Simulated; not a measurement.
# Li4Mn2Si2O8, PBE: a self-consistent calculation at fixed positions

Program: an electronic-structure code (development build), plane waves with its own PAW datasets. The cell is a slab in vacuum. It was generated, and needn't be a real material.

## Input

Lengths are in Å, energies in eV and positions fractional. Keys for the starting density, mixing and convergence are left out.

```yaml
crystal:
  lattice:
    - [5.5323, 0.0, 0.0]
    - [0.005163, 5.098653, 0.0]
    - [0.0, 0.0, 16.163904]
  atoms:
    - { symbol: Li, position: [0.830368, 0.990711, 0.260805], spin: 0.0 }
    - { symbol: Li, position: [0.1706, 0.503958, 0.260209], spin: 0.0 }
    - { symbol: Li, position: [0.835536, 0.991356, 0.056091], spin: 0.0 }
    - { symbol: Li, position: [0.175461, 0.494176, 0.059473], spin: 0.0 }
    - { symbol: Mn, position: [0.33253, 0.988973, 0.159871], spin: 4.5 }
    - { symbol: Mn, position: [0.666612, 0.494082, 0.36311], spin: 4.5 }
    - { symbol: Si, position: [0.318552, 0.985481, 0.356013], spin: 0.0 }
    - { symbol: Si, position: [0.674661, 0.48159, 0.158309], spin: 0.0 }
    - { symbol: O, position: [0.689934, 0.153146, 0.160268], spin: 0.0 }
    - { symbol: O, position: [0.321741, 0.653021, 0.358711], spin: 0.0 }
    - { symbol: O, position: [0.381319, 0.582904, 0.161396], spin: 0.0 }
    - { symbol: O, position: [0.616182, 0.079872, 0.357932], spin: 0.0 }
    - { symbol: O, position: [0.181623, 0.095377, 0.27422], spin: 0.0 }
    - { symbol: O, position: [0.810131, 0.607158, 0.24331], spin: 0.0 }
    - { symbol: O, position: [0.172388, 0.100355, 0.038901], spin: 0.0 }
    - { symbol: O, position: [0.833203, 0.593458, 0.071804], spin: 0.0 }
kpoints:
  mp_grid: { grid: [3, 4, 1], shift: [0.5, 0.0, 0.0] }
magnetization:
  spin_polarized: true
scf:
  occupations: { method: fermi_dirac, width: 0.0277 }
hamiltonian:
  pseudopotentials: { kind: paw }
  xc: pbe
basis:
  ecutwfc: 420
```

## Result

- Free energy: -14436.1591 eV per cell, -902.2599 eV per atom (its zero depends on the PAW datasets)
- Energy extrapolated to zero smearing: -14436.1583 eV per cell
- Valence electrons: 98
- k-points at the start of the run: 7
- Spin: collinear
- Total spin moment of the cell: about 0.0 μB

Electrons near each atom are the smooth valence density's integral over a sphere (radii in Å: Li 1.40, Mn 1.40, Si 1.40, O 0.95). The spheres may overlap, only waves up to 11 Å⁻¹ are summed, and the values aren't ionic charges. The spin moments are the program's own, from other spheres that don't overlap.

| Atom | Electrons | Spin moment, μB |
|---|---|---|
| Li 1 | 3.43 | 0.00 |
| Li 2 | 3.31 | 0.00 |
| Li 3 | 3.06 | 0.00 |
| Li 4 | 3.05 | 0.00 |
| Mn 5 | 14.04 | 3.82 |
| Mn 6 | 13.90 | -3.97 |
| Si 7 | 5.51 | 0.06 |
| Si 8 | 6.09 | 0.00 |
| O 9 | 5.78 | 0.05 |
| O 10 | 5.73 | 0.01 |
| O 11 | 5.77 | 0.05 |
| O 12 | 5.70 | 0.02 |
| O 13 | 5.80 | 0.04 |
| O 14 | 5.77 | -0.04 |
| O 15 | 5.43 | -0.37 |
| O 16 | 5.68 | -0.02 |

Long-wave Fourier components of the smooth valence density, as its integral over the cell times exp(-iG·r), in electrons:

| h k l | d, Å | Re | Im |
|---|---|---|---|
| 0 0 1 | 16.164 | 12.5 | -72.9 |
| 0 0 2 | 8.082 | -21.5 | -6.74 |
| 1 0 0 | 5.532 | -13.4 | -0.10 |
| 0 0 3 | 5.388 | 7.11 | -14.5 |
| 1 0 1 | 5.234 | 8.87 | 4.50 |
| 1 0 -1 | 5.234 | 8.24 | -21.4 |
| 0 1 0 | 5.099 | 0.18 | 0.80 |
| 0 1 1 | 4.862 | 11.1 | -1.48 |
| 0 1 -1 | 4.862 | 8.23 | -1.30 |
| 1 0 2 | 4.565 | -3.53 | -4.89 |
| 1 0 -2 | 4.565 | 18.3 | 6.07 |
| 0 1 2 | 4.312 | -1.93 | -14.5 |
| 0 1 -2 | 4.312 | -1.08 | 11.5 |
| 0 0 4 | 4.041 | -21.9 | -6.97 |

This state isn't known to be the ground state.
